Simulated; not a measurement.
# N4AuK2, r2SCAN: a self-consistent calculation at fixed positions

Program: an electronic-structure code (development build), plane waves with its own PAW datasets. The cell is a known structure type with other elements put in, at an estimated volume. It was generated, and needn't be a real material.

## Input

Lengths are in Å, energies in eV and positions fractional. Keys for the starting density, mixing and convergence are left out.

```yaml
crystal:
  lattice:
    - [6.308989, 0.0, 0.0]
    - [0.0, 6.308989, 0.0]
    - [0.0, 0.0, 3.669244]
  atoms:
    - { symbol: "N", position: [0.23323, 0.23323, 0.0] }
    - { symbol: "N", position: [0.76677, 0.23323, 0.0] }
    - { symbol: "N", position: [0.76677, 0.76677, 0.0] }
    - { symbol: "N", position: [0.23323, 0.76677, 0.0] }
    - { symbol: Au, position: [0.0, 0.0, 0.0] }
    - { symbol: K, position: [0.5, 0.0, 0.5] }
    - { symbol: K, position: [0.0, 0.5, 0.5] }
kpoints:
  mp_grid: { grid: [3, 3, 5], shift: [0.0, 0.0, 0.5] }
magnetization:
  spin_polarized: false
scf:
  occupations: { method: fermi_dirac }
  lower_state_search: "off"
hamiltonian:
  pseudopotentials: { kind: paw }
  xc: r2scan
basis:
  ecutwfc: 500
```

## Result

- Free energy: -17773.6699 eV per cell, -2539.0957 eV per atom (its zero depends on the PAW datasets)
- Energy extrapolated to zero smearing: -17773.4518 eV per cell
- Valence electrons: 57
- k-points at the start of the run: 9
- Spin: not polarised

Electrons near each atom are the smooth valence density's integral over a sphere (radii in Å: N 1.02, Au 1.40, K 1.40). The spheres may overlap, only waves up to 11 Å⁻¹ are summed, and the values aren't ionic charges.

| Atom | Electrons |
|---|---|
| N 1 | 4.38 |
| N 2 | 4.38 |
| N 3 | 4.38 |
| N 4 | 4.38 |
| Au 5 | 18.05 |
| K 6 | 7.87 |
| K 7 | 7.87 |

Long-wave Fourier components of the smooth valence density, as its integral over the cell times exp(-iG·r), in electrons:

| h k l | d, Å | Re | Im |
|---|---|---|---|
| 0 1 0 | 6.309 | 18.6 | 0.00 |
| 1 0 0 | 6.309 | 18.6 | 0.00 |
| 1 1 0 | 4.461 | 1.87 | 0.00 |
| 1 -1 0 | 4.461 | 1.87 | 0.00 |
| 0 0 1 | 3.669 | 16.8 | 0.00 |
| 0 1 1 | 3.172 | 13.4 | 0.00 |
| 0 1 -1 | 3.172 | 13.4 | 0.00 |
| 1 0 1 | 3.172 | 13.4 | 0.00 |
| 1 0 -1 | 3.172 | 13.4 | 0.00 |
| 0 2 0 | 3.155 | 9.20 | 0.00 |
| 2 0 0 | 3.155 | 9.20 | 0.00 |
| 1 1 1 | 2.834 | 20.7 | 0.00 |
| 1 1 -1 | 2.834 | 20.7 | 0.00 |
| 1 -1 1 | 2.834 | 20.7 | 0.00 |

This state isn't known to be the ground state.
